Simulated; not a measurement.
# Ir6Hf2, PBEsol: a self-consistent calculation at fixed positions

Program: an electronic-structure code (development build), plane waves with its own PAW datasets. The cell is strained, with displaced atoms. It was generated, and needn't be a real material.

## Input

Lengths are in Å, energies in eV and positions fractional. Keys for the starting density, mixing and convergence are left out.

```yaml
crystal:
  lattice:
    - [4.016634, 0.016877, -4.014223]
    - [0.010164, 4.037506, -0.006713]
    - [4.02056, 0.00345, 4.018149]
  atoms:
    - { symbol: Ir, position: [0.237637, 0.501794, 0.759714] }
    - { symbol: Ir, position: [0.766617, 0.479172, 0.239757] }
    - { symbol: Ir, position: [0.007039, 0.98181, 0.507342] }
    - { symbol: Ir, position: [0.507875, 0.004913, 0.994108] }
    - { symbol: Ir, position: [0.247046, 0.48276, 0.266901] }
    - { symbol: Ir, position: [0.74981, 0.505722, 0.743981] }
    - { symbol: Hf, position: [0.997049, 0.023984, 0.999831] }
    - { symbol: Hf, position: [0.505574, 0.9949, 0.493054] }
kpoints:
  mp_grid: { grid: [3, 5, 3], shift: [0.0, 0.5, 0.5] }
magnetization:
  spin_polarized: false
scf:
  occupations: { method: fermi_dirac }
  lower_state_search: "off"
hamiltonian:
  pseudopotentials: { kind: paw }
  xc: pbesol
basis:
  ecutwfc: 420
```

## Result

- Free energy: -101995.5823 eV per cell, -12749.4478 eV per atom (its zero depends on the PAW datasets)
- Energy extrapolated to zero smearing: -101995.4762 eV per cell
- Valence electrons: 154
- k-points at the start of the run: 23
- Spin: not polarised

Electrons near each atom are the smooth valence density's integral over a sphere (radii in Å: Ir 1.40, Hf 1.40). The spheres may overlap, only waves up to 11 Å⁻¹ are summed, and the values aren't ionic charges.

| Atom | Electrons |
|---|---|
| Ir 1 | 16.00 |
| Ir 2 | 16.03 |
| Ir 3 | 16.04 |
| Ir 4 | 15.97 |
| Ir 5 | 16.01 |
| Ir 6 | 16.02 |
| Hf 7 | 24.25 |
| Hf 8 | 24.15 |

Long-wave Fourier components of the smooth valence density, as its integral over the cell times exp(-iG·r), in electrons:

| h k l | d, Å | Re | Im |
|---|---|---|---|
| 0 0 1 | 5.684 | -0.22 | 0.31 |
| 1 0 0 | 5.679 | 2.90 | 1.27 |
| 0 1 0 | 4.037 | 15.7 | -3.80 |
| 1 0 1 | 4.019 | 15.9 | 2.19 |
| 1 0 -1 | 4.016 | 16.0 | 1.27 |
| 1 1 0 | 3.300 | -2.32 | -0.84 |
| 0 1 1 | 3.293 | -3.03 | -4.99 |
| 0 1 -1 | 3.290 | 3.22 | -4.82 |
| 1 -1 0 | 3.281 | -2.44 | 3.06 |
| 1 1 1 | 2.855 | 14.6 | -2.03 |
| 1 1 -1 | 2.852 | 14.9 | -3.67 |
| 1 -1 -1 | 2.843 | 13.9 | 1.03 |
| 0 0 2 | 2.842 | 14.9 | 2.54 |
| 1 -1 1 | 2.841 | 14.6 | 4.44 |

This state isn't known to be the ground state.
